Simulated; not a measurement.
# S8Tl4Au2P2, r2SCAN: a self-consistent calculation at fixed positions

Program: an electronic-structure code (development build), plane waves with its own PAW datasets. The cell is a known structure type with other elements put in, at an estimated volume, with no exact symmetry. It was generated, and needn't be a real material.

## Input

Lengths are in Å, energies in eV and positions fractional. Keys for the starting density, mixing and convergence are left out.

```yaml
crystal:
  lattice:
    - [6.43748561, -0.01448102, -0.02722512]
    - [-0.01495154, 6.69808991, -0.01078593]
    - [-0.65227059, -0.01345388, 9.4085404]
  atoms:
    - { symbol: S, position: [0.863217, 0.481423, 0.232731] }
    - { symbol: S, position: [0.13001, 0.988513, 0.769622] }
    - { symbol: S, position: [0.145331, 0.538537, 0.787906] }
    - { symbol: S, position: [0.870836, 0.974544, 0.243362] }
    - { symbol: Tl, position: [0.413693, 0.212941, 0.133901] }
    - { symbol: Tl, position: [0.580186, 0.759769, 0.853587] }
    - { symbol: S, position: [0.307465, 0.237628, 0.497601] }
    - { symbol: S, position: [0.699617, 0.745622, 0.479574] }
    - { symbol: Au, position: [0.986428, 0.519244, 0.010868] }
    - { symbol: Au, position: [0.019389, 0.011821, 0.014001] }
    - { symbol: P, position: [0.256278, 0.264876, 0.743242] }
    - { symbol: P, position: [0.748209, 0.729515, 0.273725] }
    - { symbol: Tl, position: [0.78774, 0.312295, 0.549866] }
    - { symbol: Tl, position: [0.172384, 0.779017, 0.444551] }
    - { symbol: S, position: [0.59331, 0.259292, 0.818985] }
    - { symbol: S, position: [0.42777, 0.767317, 0.149655] }
kpoints:
  mp_grid: { grid: [3, 3, 2], shift: [0.0, 0.0, 0.0] }
magnetization:
  spin_polarized: false
scf:
  occupations: { method: fermi_dirac }
  lower_state_search: "off"
hamiltonian:
  pseudopotentials: { kind: paw }
  xc: r2scan
basis:
  ecutwfc: 500
```

## Result

- Free energy: -80929.8140 eV per cell, -5058.1134 eV per atom (its zero depends on the PAW datasets)
- Energy extrapolated to zero smearing: -80929.8121 eV per cell
- Valence electrons: 148
- k-points at the start of the run: 10
- Spin: not polarised

Electrons near each atom are the smooth valence density's integral over a sphere (radii in Å: S 1.32, Tl 1.40, Au 1.40, P 1.39). The spheres may overlap, only waves up to 11 Å⁻¹ are summed, and the values aren't ionic charges.

| Atom | Electrons |
|---|---|
| S 1 | 5.75 |
| S 2 | 5.43 |
| S 3 | 5.49 |
| S 4 | 5.74 |
| Tl 5 | 11.15 |
| Tl 6 | 11.14 |
| S 7 | 5.15 |
| S 8 | 5.48 |
| Au 9 | 17.87 |
| Au 10 | 17.79 |
| P 11 | 5.07 |
| P 12 | 6.11 |
| Tl 13 | 11.18 |
| Tl 14 | 11.18 |
| S 15 | 5.25 |
| S 16 | 5.24 |

Long-wave Fourier components of the smooth valence density, as the integral over the cell of the density times exp(-iG·r), in electrons:

| h k l | d, Å | Re | Im |
|---|---|---|---|
| 0 0 1 | 9.406 | 24.8 | -3.00 |
| 0 1 0 | 6.698 | 0.83 | 3.52 |
| 1 0 0 | 6.420 | 23.0 | 0.46 |
| 1 0 -1 | 5.494 | 11.4 | 1.04 |
| 0 1 -1 | 5.464 | -1.91 | 4.36 |
| 0 1 1 | 5.448 | 8.36 | -3.11 |
| 1 0 1 | 5.130 | 16.5 | -7.53 |
| 0 0 2 | 4.703 | 24.3 | -1.77 |
| 1 -1 0 | 4.646 | -0.50 | -13.5 |
| 1 1 0 | 4.624 | -3.93 | -6.31 |
| 1 -1 -1 | 4.252 | 18.1 | 4.37 |
| 1 1 -1 | 4.243 | -18.7 | -3.29 |
| 1 -1 1 | 4.084 | 0.38 | 2.22 |
| 1 1 1 | 4.062 | -7.07 | 2.24 |

This state isn't known to be the ground state.
